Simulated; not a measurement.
# RuTlPr6, r2SCAN: a self-consistent calculation at fixed positions

Program: an electronic-structure code (development build), plane waves with its own PAW datasets. The cell is a crystal's, with a point defect. It was generated, and needn't be a real material.

## Input

Lengths are in Å, energies in eV and positions fractional. Keys for the starting density, mixing and convergence are left out.

```yaml
crystal:
  lattice:
    - [4.898097, 0.002833, -5.009527]
    - [-0.087833, 5.01499, -0.090666]
    - [5.01837, -0.178499, 5.1298]
  atoms:
    - { symbol: Ru, position: [0.981003, 0.014342, 0.036774] }
    - { symbol: Tl, position: [0.486512, 0.003259, 0.501887] }
    - { symbol: Pr, position: [0.242766, 0.501861, 0.755793] }
    - { symbol: Pr, position: [0.74975, 0.473182, 0.287217] }
    - { symbol: Pr, position: [0.034764, 0.978611, 0.492228] }
    - { symbol: Pr, position: [0.497339, 0.981898, 0.000937] }
    - { symbol: Pr, position: [0.24418, 0.501219, 0.255968] }
    - { symbol: Pr, position: [0.746395, 0.526238, 0.742715] }
kpoints:
  mp_grid: { grid: [3, 4, 3], shift: [0.5, 0.0, 0.5] }
magnetization:
  spin_polarized: false
scf:
  occupations: { method: fermi_dirac, width: 0.0116 }
  lower_state_search: standard
hamiltonian:
  pseudopotentials: { kind: paw }
  xc: r2scan
basis:
  ecutwfc: 500
```

## Result

- Free energy: -59032.1201 eV per cell, -7379.0150 eV per atom (its zero depends on the PAW datasets)
- Energy extrapolated to zero smearing: -59032.1095 eV per cell
- Valence electrons: 107
- k-points at the start of the run: 19
- Spin: not polarised

Electrons near each atom are the smooth valence density's integral over a sphere (radii in Å: Ru 1.40, Tl 1.40, Pr 1.40). The spheres may overlap, only waves up to 11 Å⁻¹ are summed, and the values aren't ionic charges.

| Atom | Electrons |
|---|---|
| Ru 1 | 14.70 |
| Tl 2 | 11.40 |
| Pr 3 | 10.44 |
| Pr 4 | 10.42 |
| Pr 5 | 10.47 |
| Pr 6 | 10.41 |
| Pr 7 | 10.44 |
| Pr 8 | 10.41 |

Long-wave Fourier components of the smooth valence density, as its integral over the cell times exp(-iG·r), in electrons:

| h k l | d, Å | Re | Im |
|---|---|---|---|
| 0 0 1 | 7.168 | -0.36 | -3.55 |
| 1 0 0 | 7.005 | 3.44 | -1.77 |
| 1 0 -1 | 5.066 | 4.71 | 5.42 |
| 0 1 0 | 5.010 | 5.07 | 1.05 |
| 1 0 1 | 4.955 | 4.82 | -1.96 |
| 0 1 -1 | 4.207 | 7.83 | 2.55 |
| 1 -1 0 | 4.075 | 1.70 | -0.16 |
| 1 1 0 | 4.075 | 2.82 | -1.73 |
| 0 1 1 | 4.013 | 2.07 | -4.08 |
| 1 1 -1 | 3.627 | 4.89 | 7.61 |
| 1 -1 1 | 3.586 | 6.33 | 7.56 |
| 0 0 2 | 3.584 | 5.30 | -1.09 |
| 2 0 0 | 3.502 | 4.69 | -0.11 |
| 1 -1 -1 | 3.501 | 5.28 | 8.50 |

This state isn't known to be the ground state.
